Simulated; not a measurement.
# Mg8Tm4, a composed functional: a self-consistent calculation at fixed positions

Program: an electronic-structure code (development build), plane waves with its own PAW datasets. The cell is a known structure type with other elements put in, then strained and with its atoms displaced. It was generated, and needn't be a real material.

## Input

Lengths are in Å, energies in eV and positions fractional. Keys for the starting density, mixing and convergence are left out.

```yaml
crystal:
  lattice:
    - [5.399203, -0.054979, 0.066747]
    - [-2.747215, 4.695484, 0.013728]
    - [0.109079, 0.088882, 8.971807]
  atoms:
    - { symbol: Mg, position: [0.997091, 0.999914, 0.99107] }
    - { symbol: Mg, position: [0.04132, 0.029197, 0.494498] }
    - { symbol: Tm, position: [0.315898, 0.690111, 0.066681] }
    - { symbol: Tm, position: [0.625007, 0.307593, 0.611003] }
    - { symbol: Tm, position: [0.363919, 0.661719, 0.438225] }
    - { symbol: Tm, position: [0.695516, 0.358275, 0.941588] }
    - { symbol: Mg, position: [0.853766, 0.707224, 0.247307] }
    - { symbol: Mg, position: [0.134237, 0.847717, 0.739067] }
    - { symbol: Mg, position: [0.294359, 0.131333, 0.23263] }
    - { symbol: Mg, position: [0.149645, 0.329522, 0.750985] }
    - { symbol: Mg, position: [0.846542, 0.212537, 0.259384] }
    - { symbol: Mg, position: [0.687461, 0.869543, 0.757555] }
kpoints:
  mp_grid: { grid: [4, 4, 2], shift: [0.0, 0.0, 0.5] }
magnetization:
  spin_polarized: false
scf:
  occupations: { method: fermi_dirac }
  lower_state_search: "off"
hamiltonian:
  pseudopotentials: { kind: paw }
  xc:
    exchange: { pbe: { weight: 1.0, kappa: 0.655, mu: 0.1457 } }
    correlation: lyp
basis:
  ecutwfc: 420
```

## Result

- Free energy: -66503.5683 eV per cell, -5541.9640 eV per atom (its zero depends on the PAW datasets)
- Energy extrapolated to zero smearing: -66502.9115 eV per cell
- Valence electrons: 172
- k-points at the start of the run: 16
- Spin: not polarised

Electrons near each atom are the smooth valence density's integral over a sphere (radii in Å: Mg 1.40, Tm 1.40). The spheres may overlap, only waves up to 11 Å⁻¹ are summed, and the values aren't ionic charges.

| Atom | Electrons |
|---|---|
| Mg 1 | 9.43 |
| Mg 2 | 9.35 |
| Tm 3 | 21.08 |
| Tm 4 | 21.13 |
| Tm 5 | 21.03 |
| Tm 6 | 21.11 |
| Mg 7 | 9.39 |
| Mg 8 | 9.44 |
| Mg 9 | 9.40 |
| Mg 10 | 9.42 |
| Mg 11 | 9.28 |
| Mg 12 | 9.42 |

Long-wave Fourier components of the smooth valence density, as its integral over the cell times exp(-iG·r), in electrons:

| h k l | d, Å | Re | Im |
|---|---|---|---|
| 0 0 1 | 8.968 | 3.87 | 4.97 |
| 1 -1 0 | 4.715 | -11.2 | -3.00 |
| 0 1 0 | 4.667 | -7.17 | -0.89 |
| 1 0 0 | 4.631 | -8.63 | -2.22 |
| 0 0 2 | 4.484 | 10.4 | -6.65 |
| 1 -1 1 | 4.193 | 5.44 | -5.21 |
| 0 1 1 | 4.175 | 15.2 | 1.59 |
| 1 0 1 | 4.168 | -8.37 | 2.46 |
| 1 -1 -1 | 4.154 | -23.0 | -6.18 |
| 0 1 -1 | 4.106 | -20.1 | 2.85 |
| 1 0 -1 | 4.063 | 24.2 | 8.58 |
| 1 0 2 | 3.273 | -21.7 | -1.17 |
| 1 -1 2 | 3.268 | -23.6 | 12.4 |
| 0 1 2 | 3.267 | -19.4 | 4.77 |

This state isn't known to be the ground state.
